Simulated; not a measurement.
# Au4Na2, a composed functional: a self-consistent calculation at fixed positions

Program: an electronic-structure code (development build), plane waves with its own PAW datasets. The cell is a known structure type with other elements put in, at an estimated volume. It was generated, and needn't be a real material.

## Input

Lengths are in Å, energies in eV and positions fractional. Keys for the starting density, mixing and convergence are left out.

```yaml
crystal:
  lattice:
    - [0.0, 3.872503, 3.872503]
    - [3.872503, 0.0, 3.872503]
    - [3.872503, 3.872503, 0.0]
  atoms:
    - { symbol: Au, position: [0.625, 0.625, 0.625] }
    - { symbol: Au, position: [0.125, 0.625, 0.625] }
    - { symbol: Au, position: [0.625, 0.625, 0.125] }
    - { symbol: Au, position: [0.625, 0.125, 0.625] }
    - { symbol: Na, position: [0.0, 0.0, 0.0] }
    - { symbol: Na, position: [0.25, 0.25, 0.25] }
kpoints:
  mp_grid: { grid: [2, 2, 2], shift: [0, 0, 0] }
magnetization:
  spin_polarized: false
scf:
  occupations: { method: fermi_dirac }
hamiltonian:
  pseudopotentials: { kind: paw }
  xc: { exchange: pbe, correlation: pbe, exx: { coeff: 0.117 } }
basis:
  ecutwfc: 420
```

## Result

The hybrid ran on the mesh above. Its free energy and density were then corrected to a 4×4×4 mesh, by adding the change that a PBE run showed between the two meshes.

- Free energy: -55572.3474 eV per cell, -9262.0579 eV per atom (its zero depends on the PAW datasets)
- Valence electrons: 94
- k-points at the start of the run: 3
- Spin: not polarised

Electrons near each atom are the smooth valence density's integral over a sphere (radii in Å: Au 1.40, Na 1.40). The spheres may overlap, only waves up to 11 Å⁻¹ are summed, and the values aren't ionic charges.

| Atom | Electrons |
|---|---|
| Au 1 | 17.97 |
| Au 2 | 17.97 |
| Au 3 | 17.97 |
| Au 4 | 17.97 |
| Na 5 | 8.31 |
| Na 6 | 8.31 |

Long-wave Fourier components of the smooth valence density, as its integral over the cell times exp(-iG·r), in electrons:

| h k l | d, Å | Re | Im |
|---|---|---|---|
| 0 1 0 | 4.472 | -13.8 | 13.8 |
| 1 0 0 | 4.472 | -13.8 | 13.8 |
| 0 0 1 | 4.472 | -13.8 | 13.8 |
| 1 1 1 | 4.472 | -13.8 | -13.8 |
| 1 -1 0 | 2.738 | 12.7 | 0.00 |
| 0 1 -1 | 2.738 | 12.7 | 0.00 |
| 1 0 -1 | 2.738 | 12.7 | 0.00 |
| 1 2 1 | 2.738 | 12.7 | 0.00 |
| 2 1 1 | 2.738 | 12.7 | 0.00 |
| 1 1 2 | 2.738 | 12.7 | 0.00 |
| 0 2 1 | 2.335 | 18.5 | 18.5 |
| 1 2 0 | 2.335 | 18.5 | 18.5 |
| 1 -1 1 | 2.335 | 18.5 | -18.5 |
| 1 -1 -1 | 2.335 | 18.5 | 18.5 |

This state isn't known to be the ground state.
